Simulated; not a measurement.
# Cs2InAgCl6, PBE: a self-consistent calculation at fixed positions

Program: an electronic-structure code (development build), plane waves with its own PAW datasets. The cell is a slab in vacuum. It was generated, and needn't be a real material.

## Input

Lengths are in Å, energies in eV and positions fractional. Keys for the starting density, mixing and convergence are left out.

```yaml
crystal:
  lattice:
    - [7.441968, 0.0, 0.0]
    - [3.703741, 6.451975, 0.0]
    - [0.0, 0.0, 17.338724]
  atoms:
    - { symbol: Cs, position: [0.49848, 0.519037, 0.306414] }
    - { symbol: Cs, position: [0.859811, 0.849742, 0.139943] }
    - { symbol: In, position: [0.236202, 0.210529, 0.215542] }
    - { symbol: Ag, position: [0.573069, 0.551321, 0.044377] }
    - { symbol: Cl, position: [0.517541, 0.029459, 0.307027] }
    - { symbol: Cl, position: [0.388879, 0.341198, 0.140808] }
    - { symbol: Cl, position: [0.859048, 0.374943, 0.122177] }
    - { symbol: Cl, position: [0.06918, 0.03942, 0.306455] }
    - { symbol: Cl, position: [0.016938, 0.563299, 0.299759] }
    - { symbol: Cl, position: [0.33003, 0.861902, 0.127604] }
kpoints:
  mp_grid: { grid: [3, 3, 1], shift: [0.5, 0.5, 0.0] }
magnetization:
  spin_polarized: false
scf:
  occupations: { method: fermi_dirac }
  lower_state_search: "off"
hamiltonian:
  pseudopotentials: { kind: paw }
  xc: pbe
basis:
  ecutwfc: 420
```

## Result

- Free energy: -31018.6152 eV per cell, -3101.8615 eV per atom (its zero depends on the PAW datasets)
- Energy extrapolated to zero smearing: -31018.6150 eV per cell
- Valence electrons: 92
- k-points at the start of the run: 5
- Spin: not polarised

Electrons near each atom are the smooth valence density's integral over a sphere (radii in Å: Cs 1.40, In 1.40, Ag 1.40, Cl 1.28). The spheres may overlap, only waves up to 11 Å⁻¹ are summed, and the values aren't ionic charges.

| Atom | Electrons |
|---|---|
| Cs 1 | 6.68 |
| Cs 2 | 6.68 |
| In 3 | 11.40 |
| Ag 4 | 17.95 |
| Cl 5 | 6.21 |
| Cl 6 | 6.30 |
| Cl 7 | 6.25 |
| Cl 8 | 6.14 |
| Cl 9 | 6.16 |
| Cl 10 | 6.19 |

Long-wave Fourier components of the smooth valence density, as its integral over the cell times exp(-iG·r), in electrons:

| h k l | d, Å | Re | Im |
|---|---|---|---|
| 0 0 1 | 17.339 | 30.2 | -66.9 |
| 0 0 2 | 8.669 | -19.4 | -24.0 |
| 1 0 0 | 6.454 | -14.8 | -5.46 |
| 0 1 0 | 6.452 | -13.5 | -4.12 |
| 1 1 0 | 6.439 | 2.15 | -14.8 |
| 1 0 1 | 6.049 | -23.8 | 10.1 |
| 1 0 -1 | 6.049 | -2.71 | 2.34 |
| 0 1 1 | 6.047 | -22.6 | 4.96 |
| 0 1 -1 | 6.047 | -7.22 | 1.25 |
| 1 1 1 | 6.036 | 4.19 | -6.08 |
| 1 1 -1 | 6.036 | 14.8 | -19.1 |
| 0 0 3 | 5.780 | 6.43 | -5.86 |
| 1 0 2 | 5.177 | -11.0 | 23.6 |
| 1 0 -2 | 5.177 | -14.0 | 11.2 |

This state isn't known to be the ground state.
